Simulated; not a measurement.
# Sb2Na2Ti2O, r2SCAN +U: a self-consistent calculation at fixed positions

Program: an electronic-structure code (development build), plane waves with its own PAW datasets. The cell is a slab in vacuum. It was generated, and needn't be a real material.

## Input

Lengths are in Å, energies in eV and positions fractional. Keys for the starting density, mixing and convergence are left out.

```yaml
crystal:
  lattice:
    - [5.96066, 0.0, 0.0]
    - [-0.050356, 8.865592, 0.0]
    - [0.0, 0.0, 15.569045]
  atoms:
    - { symbol: Sb, position: [0.941246, 0.798532, 0.072205] }
    - { symbol: Sb, position: [0.410508, 0.354366, 0.153857] }
    - { symbol: Na, position: [0.964239, 0.455469, 0.137251] }
    - { symbol: Na, position: [0.425778, 0.700483, 0.089305] }
    - { symbol: Ti, position: [0.694391, 0.086103, 0.113514] }
    - { symbol: Ti, position: [0.188519, 0.070006, 0.11357] }
    - { symbol: O, position: [0.4456, 0.008332, 0.02441] }
kpoints:
  mp_grid: { grid: [3, 2, 1], shift: [0.5, 0.5, 0.0] }
magnetization:
  spin_polarized: true
scf:
  occupations: { method: fermi_dirac, width: 0.0474 }
hamiltonian:
  pseudopotentials: { kind: paw }
  xc: r2scan
  hubbard:
    projectors: all-electron-ortho-atomic
    sites: [{ species: Ti, l: d, u_eff: 1.23 }]
basis:
  ecutwfc: 500
```

## Result

- Free energy: -21549.4535 eV per cell, -3078.4934 eV per atom (its zero depends on the PAW datasets)
- Energy extrapolated to zero smearing: -21549.4507 eV per cell
- Valence electrons: 78
- k-points at the start of the run: 3
- Spin: collinear
- Total spin moment of the cell: about 2.0 μB

Electrons near each atom are the smooth valence density's integral over a sphere (radii in Å: Sb 1.40, Na 1.40, Ti 1.40, O 0.95). The spheres may overlap, only waves up to 11 Å⁻¹ are summed, and the values aren't ionic charges. The spin moments are the program's own, from other spheres that don't overlap.

| Atom | Electrons | Spin moment, μB |
|---|---|---|
| Sb 1 | 13.09 | -0.36 |
| Sb 2 | 13.11 | -0.32 |
| Na 3 | 8.24 | -0.01 |
| Na 4 | 8.20 | -0.02 |
| Ti 5 | 10.53 | 1.14 |
| Ti 6 | 10.58 | 1.14 |
| O 7 | 5.50 | -0.29 |

Long-wave Fourier components of the smooth valence density, as its integral over the cell times exp(-iG·r), in electrons:

| h k l | d, Å | Re | Im |
|---|---|---|---|
| 0 0 1 | 15.569 | 58.3 | -46.0 |
| 0 1 0 | 8.866 | 10.5 | -2.72 |
| 0 0 2 | 7.785 | 14.7 | -62.7 |
| 0 1 1 | 7.704 | 4.45 | 2.07 |
| 0 1 -1 | 7.704 | 19.3 | 3.64 |
| 1 0 0 | 5.961 | -3.31 | -5.88 |
| 0 1 2 | 5.850 | 8.71 | 7.97 |
| 0 1 -2 | 5.850 | 18.0 | 18.4 |
| 1 0 1 | 5.567 | -5.79 | -1.32 |
| 1 0 -1 | 5.567 | 2.83 | -5.51 |
| 0 0 3 | 5.190 | -22.6 | -45.8 |
| 1 -1 0 | 4.960 | 4.69 | -8.30 |
| 1 1 0 | 4.934 | -5.08 | 13.3 |
| 1 0 2 | 4.733 | -3.03 | 1.95 |

This state isn't known to be the ground state.
